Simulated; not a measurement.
# Be8Sr4, r2SCAN: a self-consistent calculation at fixed positions

Program: an electronic-structure code (development build), plane waves with its own PAW datasets. The cell is a known structure type with other elements put in, at an estimated volume. It was generated, and needn't be a real material.

## Input

Lengths are in Å, energies in eV and positions fractional. Keys for the starting density, mixing and convergence are left out.

```yaml
crystal:
  lattice:
    - [6.13832, 0.0, 0.0]
    - [-3.06916, 5.315944, 0.0]
    - [0.0, 0.0, 9.962627]
  atoms:
    - { symbol: Be, position: [0.0, 0.0, 0.0] }
    - { symbol: Be, position: [0.0, 0.0, 0.5] }
    - { symbol: Sr, position: [0.3333, 0.6667, 0.062] }
    - { symbol: Sr, position: [0.6666, 0.3333, 0.562] }
    - { symbol: Sr, position: [0.3333, 0.6667, 0.438] }
    - { symbol: Sr, position: [0.6667, 0.3334, 0.938] }
    - { symbol: Be, position: [0.8293, 0.6586, 0.25] }
    - { symbol: Be, position: [0.1707, 0.8293, 0.75] }
    - { symbol: Be, position: [0.3414, 0.1707, 0.25] }
    - { symbol: Be, position: [0.1707, 0.3414, 0.75] }
    - { symbol: Be, position: [0.8293, 0.1707, 0.25] }
    - { symbol: Be, position: [0.6586, 0.8293, 0.75] }
kpoints:
  mp_grid: { grid: [4, 4, 2], shift: [0.0, 0.0, 0.0] }
magnetization:
  spin_polarized: false
scf:
  occupations: { method: methfessel_paxton, width: 0.0207 }
  lower_state_search: "off"
hamiltonian:
  pseudopotentials: { kind: paw }
  xc: r2scan
basis:
  ecutwfc: 500
```

## Result

- Free energy: -14956.4502 eV per cell, -1246.3709 eV per atom (its zero depends on the PAW datasets)
- Energy extrapolated to zero smearing: -14956.4496 eV per cell
- Valence electrons: 56
- k-points at the start of the run: 14
- Spin: not polarised

Electrons near each atom are the smooth valence density's integral over a sphere (radii in Å: Be 1.31, Sr 1.40). The spheres may overlap, only waves up to 11 Å⁻¹ are summed, and the values aren't ionic charges.

| Atom | Electrons |
|---|---|
| Be 1 | 1.17 |
| Be 2 | 1.17 |
| Sr 3 | 7.97 |
| Sr 4 | 7.97 |
| Sr 5 | 7.97 |
| Sr 6 | 7.97 |
| Be 7 | 1.17 |
| Be 8 | 1.17 |
| Be 9 | 1.17 |
| Be 10 | 1.17 |
| Be 11 | 1.17 |
| Be 12 | 1.17 |

Long-wave Fourier components of the smooth valence density, as its integral over the cell times exp(-iG·r), in electrons:

| h k l | d, Å | Re | Im |
|---|---|---|---|
| 0 1 0 | 5.316 | -10.8 | 0.00 |
| 1 0 0 | 5.316 | -10.8 | 0.00 |
| 1 -1 0 | 5.316 | -10.8 | 0.00 |
| 0 0 2 | 4.981 | 15.1 | 0.00 |
| 0 1 1 | 4.690 | 6.74 | 0.00 |
| 0 1 -1 | 4.690 | -6.75 | 0.00 |
| 1 0 1 | 4.690 | -6.74 | 0.00 |
| 1 0 -1 | 4.690 | 6.75 | 0.00 |
| 1 -1 1 | 4.690 | 6.75 | 0.00 |
| 1 -1 -1 | 4.690 | -6.75 | 0.00 |
| 0 1 2 | 3.635 | -6.90 | 0.00 |
| 0 1 -2 | 3.635 | -6.90 | 0.00 |
| 1 0 2 | 3.635 | -6.90 | 0.00 |
| 1 0 -2 | 3.635 | -6.90 | 0.00 |

This state isn't known to be the ground state.
